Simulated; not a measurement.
# Mn2Cl7Rb3, PBE: a self-consistent calculation at fixed positions

Program: an electronic-structure code (development build), plane waves with its own PAW datasets. The cell is strained, with displaced atoms. It was generated, and needn't be a real material.

## Input

Lengths are in Å, energies in eV and positions fractional. Keys for the starting density, mixing and convergence are left out.

```yaml
crystal:
  lattice:
    - [0.071164, 5.210326, 0.057936]
    - [5.185924, 0.071164, 0.08492]
    - [2.410395, 2.491915, -13.318599]
  atoms:
    - { symbol: Mn, position: [0.400704, 0.378356, 0.197382] }
    - { symbol: Mn, position: [0.643269, 0.647656, 0.812159] }
    - { symbol: Cl, position: [0.588583, 0.122378, 0.783883] }
    - { symbol: Cl, position: [0.096058, 0.576019, 0.79982] }
    - { symbol: Cl, position: [0.386471, 0.853866, 0.200802] }
    - { symbol: Cl, position: [0.906039, 0.418863, 0.204725] }
    - { symbol: Cl, position: [0.301074, 0.317528, 0.418744] }
    - { symbol: Cl, position: [0.676097, 0.639642, 0.580963] }
    - { symbol: Cl, position: [0.540918, 0.534029, 0.010679] }
    - { symbol: Rb, position: [0.038956, 0.991462, 0.020777] }
    - { symbol: Rb, position: [0.187405, 0.153866, 0.63755] }
    - { symbol: Rb, position: [0.826376, 0.773137, 0.351375] }
kpoints:
  mp_grid: { grid: [4, 4, 2], shift: [0.0, 0.5, 0.0] }
magnetization:
  spin_polarized: false
scf:
  occupations: { method: gaussian, width: 0.1845 }
  lower_state_search: "off"
hamiltonian:
  pseudopotentials: { kind: paw }
  xc: pbe
basis:
  ecutwfc: 420
```

## Result

- Free energy: -25166.4893 eV per cell, -2097.2074 eV per atom (its zero depends on the PAW datasets)
- Energy extrapolated to zero smearing: -25166.2570 eV per cell
- Valence electrons: 106
- k-points at the start of the run: 16
- Spin: not polarised

Electrons near each atom are the smooth valence density's integral over a sphere (radii in Å: Mn 1.40, Cl 1.28, Rb 1.40). The spheres may overlap, only waves up to 11 Å⁻¹ are summed, and the values aren't ionic charges.

| Atom | Electrons |
|---|---|
| Mn 1 | 13.86 |
| Mn 2 | 13.87 |
| Cl 3 | 6.17 |
| Cl 4 | 6.19 |
| Cl 5 | 6.21 |
| Cl 6 | 6.20 |
| Cl 7 | 6.15 |
| Cl 8 | 6.14 |
| Cl 9 | 6.18 |
| Rb 10 | 7.43 |
| Rb 11 | 7.46 |
| Rb 12 | 7.47 |

Long-wave Fourier components of the smooth valence density, as the integral over the cell of the density times exp(-iG·r), in electrons:

| h k l | d, Å | Re | Im |
|---|---|---|---|
| 0 0 1 | 13.382 | 10.4 | -2.13 |
| 0 0 2 | 6.691 | -24.7 | -2.48 |
| 1 0 0 | 5.133 | -15.9 | 1.10 |
| 0 1 0 | 5.119 | -19.6 | 3.65 |
| 1 0 1 | 5.091 | -17.4 | 1.82 |
| 0 1 1 | 5.058 | -13.8 | 6.73 |
| 0 1 -1 | 4.545 | 6.30 | 0.12 |
| 1 0 -1 | 4.540 | 7.75 | 0.84 |
| 0 0 3 | 4.461 | -15.9 | -0.94 |
| 1 0 2 | 4.456 | -2.89 | -0.34 |
| 0 1 2 | 4.420 | -3.02 | -2.74 |
| 0 1 -2 | 3.785 | 23.2 | 2.22 |
| 1 0 -2 | 3.774 | 22.8 | -3.12 |
| 1 1 1 | 3.724 | 30.0 | -7.03 |

This state isn't known to be the ground state. Spin polarisation was switched off, and a magnetic state may lie much lower.
